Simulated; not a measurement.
# F6TlCs3, a composed functional: a self-consistent calculation at fixed positions

Program: an electronic-structure code (development build), plane waves with its own PAW datasets. The cell is strained, with displaced atoms. It was generated, and needn't be a real material.

## Input

Lengths are in Å, energies in eV and positions fractional. Keys for the starting density, mixing and convergence are left out.

```yaml
crystal:
  lattice:
    - [0.065507, 7.164073, 0.022419]
    - [6.696617, 0.065507, -0.057887]
    - [3.422154, 3.598875, -4.820177]
  atoms:
    - { symbol: F, position: [0.013405, 0.29408, 0.99379] }
    - { symbol: F, position: [0.272493, 0.988878, 0.014099] }
    - { symbol: F, position: [0.987141, 0.724227, 0.00893] }
    - { symbol: F, position: [0.726726, 0.009553, 0.999509] }
    - { symbol: Tl, position: [0.987379, 0.975452, 0.029555] }
    - { symbol: F, position: [0.214393, 0.180383, 0.603277] }
    - { symbol: F, position: [0.819348, 0.787115, 0.403634] }
    - { symbol: Cs, position: [0.486621, 0.496659, 0.008931] }
    - { symbol: Cs, position: [0.748063, 0.266085, 0.518904] }
    - { symbol: Cs, position: [0.244824, 0.755023, 0.509611] }
kpoints:
  mp_grid: { grid: [3, 4, 4], shift: [0.0, 0.5, 0.5] }
magnetization:
  spin_polarized: false
scf:
  occupations: { method: fermi_dirac, width: 0.101 }
  lower_state_search: "off"
hamiltonian:
  pseudopotentials: { kind: paw }
  xc: { exchange: r2scan, correlation: pbe }
total_charge: 1
basis:
  ecutwfc: 500
```

## Result

- Free energy: -33379.2754 eV per cell, -3337.9275 eV per atom (its zero depends on the PAW datasets)
- Energy extrapolated to zero smearing: -33379.1810 eV per cell
- Valence electrons: 81
- k-points at the start of the run: 24
- Spin: not polarised

Electrons near each atom are the smooth valence density's integral over a sphere (radii in Å: F 0.96, Tl 1.40, Cs 1.40). The spheres may overlap, only waves up to 11 Å⁻¹ are summed, and the values aren't ionic charges.

| Atom | Electrons |
|---|---|
| F 1 | 6.72 |
| F 2 | 6.76 |
| F 3 | 6.88 |
| F 4 | 6.77 |
| Tl 5 | 12.67 |
| F 6 | 6.72 |
| F 7 | 6.86 |
| Cs 8 | 6.66 |
| Cs 9 | 6.69 |
| Cs 10 | 6.69 |

Long-wave Fourier components of the smooth valence density, as its integral over the cell times exp(-iG·r), in electrons:

| h k l | d, Å | Re | Im |
|---|---|---|---|
| 1 0 0 | 5.760 | 19.8 | -0.27 |
| 1 0 1 | 5.723 | 18.1 | -1.72 |
| 0 1 1 | 5.537 | 19.7 | -0.29 |
| 0 1 0 | 5.448 | 18.3 | 2.02 |
| 1 1 1 | 4.938 | 12.1 | 2.17 |
| 1 -1 0 | 4.845 | 12.1 | -4.12 |
| 0 0 1 | 4.802 | 19.2 | -1.47 |
| 2 0 1 | 3.582 | 32.3 | -2.62 |
| 1 1 2 | 3.457 | 4.71 | -1.97 |
| 1 -1 -1 | 3.440 | 6.54 | 4.30 |
| 1 1 0 | 3.429 | 5.12 | 1.99 |
| 1 -1 1 | 3.382 | 4.18 | 0.34 |
| 0 2 1 | 3.348 | 30.8 | 2.32 |
| 2 1 2 | 3.024 | -6.46 | -0.16 |

This state isn't known to be the ground state.
